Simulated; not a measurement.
# Ag3BO3, PBE: a self-consistent calculation at fixed positions

Program: an electronic-structure code (development build), plane waves with its own PAW datasets. The cell is strained, with displaced atoms. It was generated, and needn't be a real material.

## Input

Lengths are in Å, energies in eV and positions fractional. Keys for the starting density, mixing and convergence are left out.

```yaml
crystal:
  lattice:
    - [4.880313, 2.83864, 1.126882]
    - [-4.900428, 2.86911, 1.137935]
    - [0.01633, -5.691367, 1.090977]
  atoms:
    - { symbol: Ag, position: [0.514539, 0.509798, 0.996761] }
    - { symbol: Ag, position: [0.00375, 0.489304, 0.491937] }
    - { symbol: Ag, position: [0.509363, 0.007629, 0.498314] }
    - { symbol: B, position: [0.008419, 0.005088, 0.016632] }
    - { symbol: O, position: [0.889058, 0.160252, 0.030577] }
    - { symbol: O, position: [0.005018, 0.882882, 0.147988] }
    - { symbol: O, position: [0.139833, 0.011124, 0.861047] }
kpoints:
  mp_grid: { grid: [6, 6, 6], shift: [0.0, 0.0, 0.0] }
magnetization:
  spin_polarized: false
scf:
  occupations: { method: fermi_dirac }
  lower_state_search: "off"
hamiltonian:
  pseudopotentials: { kind: paw }
  xc: pbe
basis:
  ecutwfc: 420
```

## Result

- Free energy: -24627.6073 eV per cell, -3518.2296 eV per atom (its zero depends on the PAW datasets)
- Energy extrapolated to zero smearing: -24627.5961 eV per cell
- Valence electrons: 78
- k-points at the start of the run: 112
- Spin: not polarised

Electrons near each atom are the smooth valence density's integral over a sphere (radii in Å: Ag 1.40, B 1.15, O 0.95). The spheres may overlap, only waves up to 11 Å⁻¹ are summed, and the values aren't ionic charges.

| Atom | Electrons |
|---|---|
| Ag 1 | 18.08 |
| Ag 2 | 18.12 |
| Ag 3 | 17.97 |
| B 4 | 5.94 |
| O 5 | 5.89 |
| O 6 | 5.99 |
| O 7 | 5.78 |

Long-wave Fourier components of the smooth valence density, as its integral over the cell times exp(-iG·r), in electrons:

| h k l | d, Å | Re | Im |
|---|---|---|---|
| 0 1 -1 | 4.936 | -7.53 | -0.26 |
| 1 0 -1 | 4.909 | -8.10 | 5.04 |
| 1 -1 0 | 4.890 | -7.01 | -1.16 |
| 0 1 0 | 3.129 | -1.19 | -1.86 |
| 1 0 0 | 3.123 | -0.60 | 0.85 |
| 0 0 1 | 3.113 | -1.48 | -1.72 |
| 1 1 -2 | 2.848 | -14.4 | 0.86 |
| 1 -2 1 | 2.837 | -13.5 | 1.43 |
| 2 -1 -1 | 2.822 | -14.0 | 1.16 |
| 1 1 -1 | 2.651 | 38.0 | -3.72 |
| 1 -1 1 | 2.626 | 38.8 | -0.43 |
| 1 -1 -1 | 2.626 | 37.2 | -1.85 |
| 0 2 -2 | 2.468 | 27.6 | -10.8 |
| 2 0 -2 | 2.455 | 27.2 | 3.56 |

This state isn't known to be the ground state.
